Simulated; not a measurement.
# B4ErLu, r2SCAN: a self-consistent calculation at fixed positions

Program: an electronic-structure code (development build), plane waves with its own PAW datasets. The cell is a crystal's, with a point defect. It was generated, and needn't be a real material.

## Input

Lengths are in Å, energies in eV and positions fractional. Keys for the starting density, mixing and convergence are left out.

```yaml
crystal:
  lattice:
    - [5.000323, 2.89069, -0.000315]
    - [-1.666088, 2.889501, -0.002898]
    - [0.001475, -0.00297, 3.81136]
  atoms:
    - { symbol: B, position: [0.170728, 0.490009, 0.501783] }
    - { symbol: B, position: [0.6696, 0.00454, 0.484509] }
    - { symbol: B, position: [0.328805, 0.98284, 0.514264] }
    - { symbol: B, position: [0.826884, 0.47925, 0.504677] }
    - { symbol: Er, position: [0.0004, 0.004312, 0.000735] }
    - { symbol: Lu, position: [0.507672, 0.484433, 0.999327] }
kpoints:
  mp_grid: { grid: [3, 5, 5], shift: [0.5, 0.0, 0.0] }
magnetization:
  spin_polarized: false
scf:
  occupations: { method: fermi_dirac }
  lower_state_search: standard
hamiltonian:
  pseudopotentials: { kind: paw }
  xc: r2scan
basis:
  ecutwfc: 500
```

## Result

- Free energy: -27470.1475 eV per cell, -4578.3579 eV per atom (its zero depends on the PAW datasets)
- Energy extrapolated to zero smearing: -27469.9617 eV per cell
- Valence electrons: 59
- k-points at the start of the run: 38
- Spin: not polarised

Electrons near each atom are the smooth valence density's integral over a sphere (radii in Å: B 1.15, Er 1.40, Lu 1.40). The spheres may overlap, only waves up to 11 Å⁻¹ are summed, and the values aren't ionic charges.

| Atom | Electrons |
|---|---|
| B 1 | 2.89 |
| B 2 | 2.92 |
| B 3 | 2.89 |
| B 4 | 2.92 |
| Er 5 | 20.14 |
| Lu 6 | 23.04 |

Long-wave Fourier components of the smooth valence density, as its integral over the cell times exp(-iG·r), in electrons:

| h k l | d, Å | Re | Im |
|---|---|---|---|
| 1 0 0 | 5.776 | -2.92 | 1.03 |
| 0 0 1 | 3.811 | 28.5 | 0.07 |
| 0 1 0 | 3.335 | -2.66 | -2.40 |
| 1 0 -1 | 3.181 | -2.93 | 0.92 |
| 1 0 1 | 3.181 | -2.46 | 0.71 |
| 1 1 0 | 2.890 | 28.6 | 0.23 |
| 2 0 0 | 2.888 | 27.9 | -1.73 |
| 1 -1 0 | 2.887 | 28.0 | -1.93 |
| 0 1 -1 | 2.512 | -2.50 | -1.53 |
| 0 1 1 | 2.508 | -2.51 | -1.89 |
| 1 1 -1 | 2.304 | 27.3 | 0.47 |
| 1 -1 1 | 2.303 | 27.8 | -1.90 |
| 2 0 -1 | 2.302 | 27.9 | -1.39 |
| 2 0 1 | 2.302 | 27.6 | -1.42 |

This state isn't known to be the ground state.
